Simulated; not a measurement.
# CrLiO2, a composed functional: a self-consistent calculation at fixed positions

Program: an electronic-structure code (development build), plane waves with its own PAW datasets. The cell is a known structure type with other elements put in, at an estimated volume. It was generated, and needn't be a real material.

## Input

Lengths are in Å, energies in eV and positions fractional. Keys for the starting density, mixing and convergence are left out.

```yaml
crystal:
  lattice:
    - [2.980674, 0.0, 0.0]
    - [-1.490337, 0.860447, 4.704598]
    - [1.490337, -2.581342, 0.0]
  atoms:
    - { symbol: Cr, position: [0.0, 0.0, 0.0], spin: 3.0 }
    - { symbol: Li, position: [0.5, 0.5, 0.5] }
    - { symbol: O, position: [0.25, 0.75, 0.25] }
    - { symbol: O, position: [0.75, 0.25, 0.75] }
kpoints:
  mp_grid: { grid: [4, 2, 4], shift: [0, 0, 0] }
magnetization:
  spin_polarized: true
scf:
  occupations: { method: fermi_dirac, width: 0.1142 }
hamiltonian:
  pseudopotentials: { kind: paw }
  xc: { preset: r2scan0, exx: 0.155 }
basis:
  ecutwfc: 500
```

## Result

The hybrid ran on the mesh above. Its free energy and density were then corrected to a 7×4×7 mesh, by adding the change that an r2SCAN run showed between the two meshes.

- Free energy: -4727.7489 eV per cell, -1181.9372 eV per atom (its zero depends on the PAW datasets)
- Valence electrons: 29
- k-points at the start of the run: 14
- Spin: collinear
- Total spin moment of the cell: about 3.0 μB

Electrons near each atom are the smooth valence density's integral over a sphere (radii in Å: Cr 1.40, Li 1.40, O 0.95). The spheres may overlap, only waves up to 11 Å⁻¹ are summed, and the values aren't ionic charges. The spin moments are the program's own, from other spheres that don't overlap.

| Atom | Electrons | Spin moment, μB |
|---|---|---|
| Cr 1 | 13.53 | 2.57 |
| Li 2 | 3.51 | 0.00 |
| O 3 | 5.74 | 0.01 |
| O 4 | 5.74 | 0.01 |

Long-wave Fourier components of the smooth valence density, as its integral over the cell times exp(-iG·r), in electrons:

| h k l | d, Å | Re | Im |
|---|---|---|---|
| 0 1 0 | 4.705 | 9.08 | 0.00 |
| 1 0 0 | 2.539 | 6.51 | 0.00 |
| 0 0 1 | 2.539 | 6.51 | 0.00 |
| 1 -1 1 | 2.539 | 6.51 | 0.00 |
| 1 -1 0 | 2.424 | 1.95 | 0.00 |
| 0 1 -1 | 2.424 | 1.95 | 0.00 |
| 1 0 1 | 2.424 | 1.95 | 0.00 |
| 0 2 0 | 2.352 | 2.02 | 0.00 |
| 0 1 1 | 2.083 | 14.9 | 0.00 |
| 1 1 0 | 2.083 | 14.9 | 0.00 |
| 1 -2 1 | 2.083 | 14.9 | 0.00 |
| 0 2 -1 | 1.905 | 4.82 | 0.00 |
| 1 1 1 | 1.905 | 4.82 | 0.00 |
| 1 -2 0 | 1.905 | 4.82 | 0.00 |

This state isn't known to be the ground state. A hybrid can settle in a wrong state on a partly filled d or f shell, so these values are doubtful.
